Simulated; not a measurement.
# AuSe2Cr, PBE: a self-consistent calculation at fixed positions

Program: an electronic-structure code (development build), plane waves with its own PAW datasets. The cell is a known structure type with other elements put in, then strained and with its atoms displaced. It was generated, and needn't be a real material.

## Input

Lengths are in Å, energies in eV and positions fractional. Keys for the starting density, mixing and convergence are left out.

```yaml
crystal:
  lattice:
    - [1.821691, 3.088946, -0.000156]
    - [-1.768872, 3.058451, 0.008473]
    - [-0.034533, -2.039712, 6.957536]
  atoms:
    - { symbol: Au, position: [0.01475, 0.985481, 0.999843] }
    - { symbol: Se, position: [0.110915, 0.168302, 0.416077] }
    - { symbol: Se, position: [0.293824, 0.245337, 0.782377] }
    - { symbol: Cr, position: [0.884663, 0.857394, 0.576412] }
kpoints:
  mp_grid: { grid: [6, 6, 3], shift: [0.5, 0.5, 0.0] }
magnetization:
  spin_polarized: false
scf:
  occupations: { method: gaussian, width: 0.2706 }
  lower_state_search: "off"
hamiltonian:
  pseudopotentials: { kind: paw }
  xc: pbe
basis:
  ecutwfc: 420
```

## Result

- Free energy: -27464.0886 eV per cell, -6866.0221 eV per atom (its zero depends on the PAW datasets)
- Energy extrapolated to zero smearing: -27464.0180 eV per cell
- Valence electrons: 65
- k-points at the start of the run: 54
- Spin: not polarised

Electrons near each atom are the smooth valence density's integral over a sphere (radii in Å: Au 1.40, Se 1.40, Cr 1.40). The spheres may overlap, only waves up to 11 Å⁻¹ are summed, and the values aren't ionic charges.

| Atom | Electrons |
|---|---|
| Au 1 | 17.86 |
| Se 2 | 15.35 |
| Se 3 | 15.40 |
| Cr 4 | 13.85 |

Long-wave Fourier components of the smooth valence density, as its integral over the cell times exp(-iG·r), in electrons:

| h k l | d, Å | Re | Im |
|---|---|---|---|
| 0 0 1 | 6.960 | -3.90 | 12.9 |
| 0 0 2 | 3.480 | 14.1 | 6.55 |
| 1 0 0 | 3.088 | 24.6 | -12.4 |
| 0 1 0 | 3.047 | 23.5 | -11.9 |
| 1 1 -1 | 3.039 | 24.2 | 11.0 |
| 1 0 -1 | 2.995 | -6.26 | 1.10 |
| 1 1 0 | 2.950 | -1.31 | 1.35 |
| 0 1 -1 | 2.947 | -0.62 | 0.16 |
| 1 0 1 | 2.677 | 1.05 | -5.92 |
| 0 1 1 | 2.657 | 3.72 | 0.83 |
| 1 1 -2 | 2.645 | 3.52 | 2.84 |
| 1 0 -2 | 2.505 | 5.87 | 7.27 |
| 1 1 1 | 2.479 | -1.03 | -6.96 |
| 0 1 -2 | 2.471 | -1.54 | 9.06 |

This state isn't known to be the ground state.
